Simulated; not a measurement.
# Re2Pr8O4N2, PBE: a self-consistent calculation at fixed positions

Program: an electronic-structure code (development build), plane waves with its own PAW datasets. The cell is disordered. It was generated, and needn't be a real material.

## Input

Lengths are in Å, energies in eV and positions fractional. Keys for the starting density, mixing and convergence are left out.

```yaml
crystal:
  lattice:
    - [7.2468, 0.379977, -0.571595]
    - [0.855929, 7.673153, -0.237097]
    - [0.364363, 0.541753, 7.543775]
  atoms:
    - { symbol: Re, position: [0.605347, 0.366234, 0.140591] }
    - { symbol: Re, position: [0.533556, 0.07046, 0.360008] }
    - { symbol: Pr, position: [0.440631, 0.356587, 0.65413] }
    - { symbol: Pr, position: [0.659675, 0.657438, 0.414611] }
    - { symbol: Pr, position: [0.83012, 0.993661, 0.042791] }
    - { symbol: Pr, position: [0.482433, 0.723311, 0.903517] }
    - { symbol: Pr, position: [0.023964, 0.640808, 0.729314] }
    - { symbol: Pr, position: [0.261159, 0.143201, 0.01512] }
    - { symbol: Pr, position: [0.078644, 0.581378, 0.189747] }
    - { symbol: Pr, position: [0.169991, 0.029757, 0.579218] }
    - { symbol: O, position: [0.904637, 0.325541, 0.911552] }
    - { symbol: O, position: [0.017248, 0.36344, 0.463461] }
    - { symbol: O, position: [0.853814, 0.085755, 0.380863] }
    - { symbol: O, position: [0.731976, 0.100846, 0.612877] }
    - { symbol: "N", position: [0.252588, 0.276113, 0.342219] }
    - { symbol: "N", position: [0.36682, 0.843338, 0.22151] }
kpoints:
  mp_grid: { grid: [3, 3, 3], shift: [0.5, 0.0, 0.5] }
magnetization:
  spin_polarized: false
scf:
  occupations: { method: fermi_dirac }
  lower_state_search: "off"
hamiltonian:
  pseudopotentials: { kind: paw }
  xc: pbe
basis:
  ecutwfc: 420
```

## Result

- Free energy: -80234.8883 eV per cell, -5014.6805 eV per atom (its zero depends on the PAW datasets)
- Energy extrapolated to zero smearing: -80233.0809 eV per cell
- Valence electrons: 168
- k-points at the start of the run: 14
- Spin: not polarised

Electrons near each atom are the smooth valence density's integral over a sphere (radii in Å: Re 1.40, Pr 1.40, O 0.95, N 1.02). The spheres may overlap, only waves up to 11 Å⁻¹ are summed, and the values aren't ionic charges.

| Atom | Electrons |
|---|---|
| Re 1 | 13.14 |
| Re 2 | 13.22 |
| Pr 3 | 10.39 |
| Pr 4 | 10.40 |
| Pr 5 | 10.35 |
| Pr 6 | 10.39 |
| Pr 7 | 10.39 |
| Pr 8 | 10.39 |
| Pr 9 | 10.32 |
| Pr 10 | 10.33 |
| O 11 | 5.36 |
| O 12 | 5.38 |
| O 13 | 5.39 |
| O 14 | 5.36 |
| N 15 | 4.49 |
| N 16 | 4.46 |

Long-wave Fourier components of the smooth valence density, as its integral over the cell times exp(-iG·r), in electrons:

| h k l | d, Å | Re | Im |
|---|---|---|---|
| 0 1 0 | 7.609 | 5.52 | -17.3 |
| 0 0 1 | 7.559 | -3.07 | -16.2 |
| 1 0 0 | 7.176 | -10.4 | 2.02 |
| 1 1 0 | 5.716 | -5.73 | 5.29 |
| 0 1 1 | 5.505 | -12.8 | 0.64 |
| 1 0 -1 | 5.297 | -7.78 | -11.2 |
| 0 1 -1 | 5.231 | 1.21 | 10.3 |
| 1 0 1 | 5.117 | 8.97 | 9.97 |
| 1 -1 0 | 4.835 | -3.01 | -3.82 |
| 1 1 1 | 4.583 | 13.2 | 3.29 |
| 1 1 -1 | 4.536 | 8.30 | -9.78 |
| 1 -1 -1 | 4.180 | -1.53 | -5.70 |
| 1 -1 1 | 3.974 | -1.89 | 8.81 |
| 0 2 0 | 3.805 | 3.36 | -17.9 |

This state isn't known to be the ground state.
